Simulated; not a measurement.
# HfLi2Cl6, PBE: a self-consistent calculation at fixed positions

Program: an electronic-structure code (development build), plane waves with its own PAW datasets. The cell is a known structure type with other elements put in, then strained and with its atoms displaced. It was generated, and needn't be a real material.

## Input

Lengths are in Å, energies in eV and positions fractional. Keys for the starting density, mixing and convergence are left out.

```yaml
crystal:
  lattice:
    - [3.040603, 5.271529, -0.002508]
    - [-3.037796, 5.269908, -9.7e-05]
    - [-0.002252, -0.001404, 5.675246]
  atoms:
    - { symbol: Hf, position: [0.008254, 0.96916, 0.016408] }
    - { symbol: Li, position: [0.287737, 0.322634, 0.513949] }
    - { symbol: Li, position: [0.644189, 0.629213, 0.519843] }
    - { symbol: Cl, position: [0.004843, 0.311255, 0.27268] }
    - { symbol: Cl, position: [0.672115, 0.997792, 0.262576] }
    - { symbol: Cl, position: [0.356049, 0.658047, 0.243108] }
    - { symbol: Cl, position: [0.716073, 0.318807, 0.732956] }
    - { symbol: Cl, position: [0.389504, 0.002227, 0.759147] }
    - { symbol: Cl, position: [0.988283, 0.70343, 0.794216] }
kpoints:
  mp_grid: { grid: [4, 4, 3], shift: [0.0, 0.0, 0.0] }
magnetization:
  spin_polarized: false
scf:
  occupations: { method: fermi_dirac }
  lower_state_search: "off"
hamiltonian:
  pseudopotentials: { kind: paw }
  xc: pbe
basis:
  ecutwfc: 420
```

## Result

- Free energy: -22622.2469 eV per cell, -2513.5830 eV per atom (its zero depends on the PAW datasets)
- Energy extrapolated to zero smearing: -22622.2469 eV per cell
- Valence electrons: 74
- k-points at the start of the run: 26
- Spin: not polarised

Electrons near each atom are the smooth valence density's integral over a sphere (radii in Å: Hf 1.40, Li 1.40, Cl 1.28). The spheres may overlap, only waves up to 11 Å⁻¹ are summed, and the values aren't ionic charges.

| Atom | Electrons |
|---|---|
| Hf 1 | 24.19 |
| Li 2 | 2.93 |
| Li 3 | 3.14 |
| Cl 4 | 6.31 |
| Cl 5 | 6.28 |
| Cl 6 | 6.31 |
| Cl 7 | 6.30 |
| Cl 8 | 6.26 |
| Cl 9 | 6.48 |

Long-wave Fourier components of the smooth valence density, as its integral over the cell times exp(-iG·r), in electrons:

| h k l | d, Å | Re | Im |
|---|---|---|---|
| 0 0 1 | 5.675 | 17.9 | -2.01 |
| 1 1 0 | 5.271 | 19.5 | 1.95 |
| 1 0 0 | 5.267 | 19.6 | 1.11 |
| 0 1 0 | 5.264 | 21.2 | 3.52 |
| 1 1 -1 | 3.863 | 21.1 | 8.39 |
| 1 0 -1 | 3.862 | 23.6 | 0.38 |
| 1 1 1 | 3.861 | 20.5 | 1.65 |
| 0 1 1 | 3.861 | 21.4 | 5.51 |
| 1 0 1 | 3.859 | 20.2 | -3.65 |
| 0 1 -1 | 3.859 | 21.3 | 7.79 |
| 2 1 0 | 3.043 | 13.7 | 5.24 |
| 1 2 0 | 3.041 | 5.78 | 9.35 |
| 1 -1 0 | 3.039 | 10.2 | -2.09 |
| 0 0 2 | 2.838 | 1.12 | -1.65 |

This state isn't known to be the ground state.
